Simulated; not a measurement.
# LuNi5, PBE: a self-consistent calculation at fixed positions

Program: an electronic-structure code (development build), plane waves with its own PAW datasets. The cell is strained, with displaced atoms. It was generated, and needn't be a real material.

## Input

Lengths are in Å, energies in eV and positions fractional. Keys for the starting density, mixing and convergence are left out.

```yaml
crystal:
  lattice:
    - [4.844471, -0.00587, 0.041282]
    - [-2.427319, 4.148237, -0.038474]
    - [0.033895, -0.016908, 3.91714]
  atoms:
    - { symbol: Lu, position: [0.02291, 0.048073, 0.009362] }
    - { symbol: Ni, position: [0.472312, 0.977375, 0.507] }
    - { symbol: Ni, position: [0.505617, 0.511451, 0.493827] }
    - { symbol: Ni, position: [0.013883, 0.490007, 0.522052] }
    - { symbol: Ni, position: [0.337798, 0.691665, 0.985472] }
    - { symbol: Ni, position: [0.666683, 0.345127, 0.011938] }
kpoints:
  mp_grid: { grid: [4, 4, 5], shift: [0.5, 0.0, 0.0] }
magnetization:
  spin_polarized: false
scf:
  occupations: { method: fermi_dirac }
  lower_state_search: "off"
hamiltonian:
  pseudopotentials: { kind: paw }
  xc: pbe
basis:
  ecutwfc: 420
```

## Result

- Free energy: -43932.6141 eV per cell, -7322.1024 eV per atom (its zero depends on the PAW datasets)
- Energy extrapolated to zero smearing: -43932.4832 eV per cell
- Valence electrons: 115
- k-points at the start of the run: 40
- Spin: not polarised

Electrons near each atom are the smooth valence density's integral over a sphere (radii in Å: Lu 1.40, Ni 1.38). The spheres may overlap, only waves up to 11 Å⁻¹ are summed, and the values aren't ionic charges.

| Atom | Electrons |
|---|---|
| Lu 1 | 22.96 |
| Ni 2 | 18.06 |
| Ni 3 | 17.98 |
| Ni 4 | 18.00 |
| Ni 5 | 18.10 |
| Ni 6 | 17.91 |

Long-wave Fourier components of the smooth valence density, as its integral over the cell times exp(-iG·r), in electrons:

| h k l | d, Å | Re | Im |
|---|---|---|---|
| 1 -1 0 | 4.187 | -11.5 | 3.93 |
| 1 0 0 | 4.178 | -11.2 | -6.16 |
| 0 1 0 | 4.145 | -10.6 | -2.02 |
| 0 0 1 | 3.917 | 4.58 | 1.26 |
| 1 -1 1 | 2.888 | 13.8 | -5.05 |
| 1 0 1 | 2.873 | 18.3 | 1.46 |
| 0 1 -1 | 2.859 | 19.1 | -4.03 |
| 1 0 -1 | 2.843 | 14.1 | 0.14 |
| 0 1 1 | 2.835 | 14.7 | -7.10 |
| 1 -1 -1 | 2.833 | 17.5 | 3.34 |
| 2 -1 0 | 2.422 | 26.8 | 7.59 |
| 1 -2 0 | 2.403 | 24.4 | 9.19 |
| 1 1 0 | 2.398 | 25.5 | -14.1 |
| 2 -2 0 | 2.093 | 34.8 | 0.37 |

This state isn't known to be the ground state.
